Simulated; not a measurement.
# Ba, PBE: a self-consistent calculation at fixed positions

Program: an electronic-structure code (development build), plane waves with its own PAW datasets. The cell matches entry 1526650 of the Crystallography Open Database, at 1.188 times its volume per atom.

## Input

Lengths are in Å, energies in eV and positions fractional. Keys for the starting density, mixing and convergence are left out.

```yaml
crystal:
  lattice:
    - [-2.519497, 2.519497, 2.519497]
    - [2.519497, -2.519497, 2.519497]
    - [2.519497, 2.519497, -2.519497]
  atoms:
    - { symbol: Ba, position: [0.0, 0.0, 0.0] }
kpoints:
  mp_grid: { grid: [5, 5, 5], shift: [0.0, 0.0, 0.0] }
magnetization:
  spin_polarized: false
scf:
  occupations: { method: gaussian, width: 0.0484 }
  lower_state_search: "off"
hamiltonian:
  pseudopotentials: { kind: paw }
  xc: pbe
basis:
  ecutwfc: 420
```

## Result

- Free energy: -5949.5450 eV per cell, -5949.5450 eV per atom (its zero depends on the PAW datasets)
- Energy extrapolated to zero smearing: -5949.5433 eV per cell
- Valence electrons: 10
- k-points at the start of the run: 10
- Spin: not polarised

Electrons near each atom are the smooth valence density's integral over a sphere (radii in Å: Ba 1.40). The spheres may overlap, only waves up to 11 Å⁻¹ are summed, and the values aren't ionic charges.

| Atom | Electrons |
|---|---|
| Ba 1 | 7.32 |

Long-wave Fourier components of the smooth valence density, as its integral over the cell times exp(-iG·r), in electrons:

| h k l | d, Å | Re | Im |
|---|---|---|---|
| 0 0 1 | 3.563 | 4.40 | 0.00 |
| 0 1 0 | 3.563 | 4.40 | 0.00 |
| 0 1 -1 | 3.563 | 4.40 | 0.00 |
| 1 0 0 | 3.563 | 4.40 | 0.00 |
| 1 0 -1 | 3.563 | 4.40 | 0.00 |
| 1 -1 0 | 3.563 | 4.40 | 0.00 |
| 1 1 -1 | 2.519 | 2.42 | 0.00 |
| 1 -1 1 | 2.519 | 2.42 | 0.00 |
| 1 -1 -1 | 2.519 | 2.42 | 0.00 |
| 0 1 1 | 2.057 | 1.13 | 0.00 |
| 0 1 -2 | 2.057 | 1.13 | 0.00 |
| 0 2 -1 | 2.057 | 1.13 | 0.00 |
| 1 0 1 | 2.057 | 1.13 | 0.00 |
| 1 0 -2 | 2.057 | 1.13 | 0.00 |

This state isn't known to be the ground state.
